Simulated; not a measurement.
# Th2Mg4, r2SCAN: a self-consistent calculation at fixed positions

Program: an electronic-structure code (development build), plane waves with its own PAW datasets. The cell is strained, with displaced atoms. It was generated, and needn't be a real material.

## Input

Lengths are in Å, energies in eV and positions fractional. Keys for the starting density, mixing and convergence are left out.

```yaml
crystal:
  lattice:
    - [0.000753, 4.268408, 4.277674]
    - [4.277122, -0.010964, 4.289392]
    - [4.267805, 4.270808, -0.001647]
  atoms:
    - { symbol: Th, position: [0.013007, 0.048461, 0.923378] }
    - { symbol: Th, position: [0.278196, 0.262638, 0.264265] }
    - { symbol: Mg, position: [0.646, 0.600396, 0.612311] }
    - { symbol: Mg, position: [0.148361, 0.574584, 0.670003] }
    - { symbol: Mg, position: [0.630074, 0.630224, 0.135391] }
    - { symbol: Mg, position: [0.60553, 0.186379, 0.579058] }
kpoints:
  mp_grid: { grid: [4, 4, 4], shift: [0.5, 0.5, 0.0] }
magnetization:
  spin_polarized: false
scf:
  occupations: { method: fermi_dirac }
  lower_state_search: "off"
hamiltonian:
  pseudopotentials: { kind: paw }
  xc: r2scan
basis:
  ecutwfc: 500
```

## Result

- Free energy: -34193.7219 eV per cell, -5698.9536 eV per atom (its zero depends on the PAW datasets)
- Energy extrapolated to zero smearing: -34193.6425 eV per cell
- Valence electrons: 64
- k-points at the start of the run: 32
- Spin: not polarised

Electrons near each atom are the smooth valence density's integral over a sphere (radii in Å: Th 1.40, Mg 1.40). The spheres may overlap, only waves up to 11 Å⁻¹ are summed, and the values aren't ionic charges.

| Atom | Electrons |
|---|---|
| Th 1 | 8.51 |
| Th 2 | 8.50 |
| Mg 3 | 9.03 |
| Mg 4 | 9.06 |
| Mg 5 | 8.98 |
| Mg 6 | 9.09 |

Long-wave Fourier components of the smooth valence density, as its integral over the cell times exp(-iG·r), in electrons:

| h k l | d, Å | Re | Im |
|---|---|---|---|
| 0 1 0 | 4.951 | -10.5 | -2.66 |
| 0 0 1 | 4.937 | -6.55 | 6.72 |
| 1 1 1 | 4.934 | -3.81 | -2.25 |
| 1 0 0 | 4.933 | -6.50 | 3.34 |
| 1 1 0 | 4.284 | 0.10 | -1.22 |
| 1 0 1 | 4.275 | 6.79 | 4.28 |
| 0 1 1 | 4.272 | 3.78 | 2.44 |
| 0 1 -1 | 3.031 | 6.63 | 6.17 |
| 1 2 1 | 3.029 | 7.48 | -1.37 |
| 1 -1 0 | 3.025 | 8.74 | -1.82 |
| 1 0 -1 | 3.022 | 6.61 | -6.19 |
| 2 1 1 | 3.022 | 6.99 | 0.14 |
| 1 1 2 | 3.019 | 5.75 | 0.05 |
| 1 2 0 | 2.587 | 16.3 | 5.07 |

This state isn't known to be the ground state.
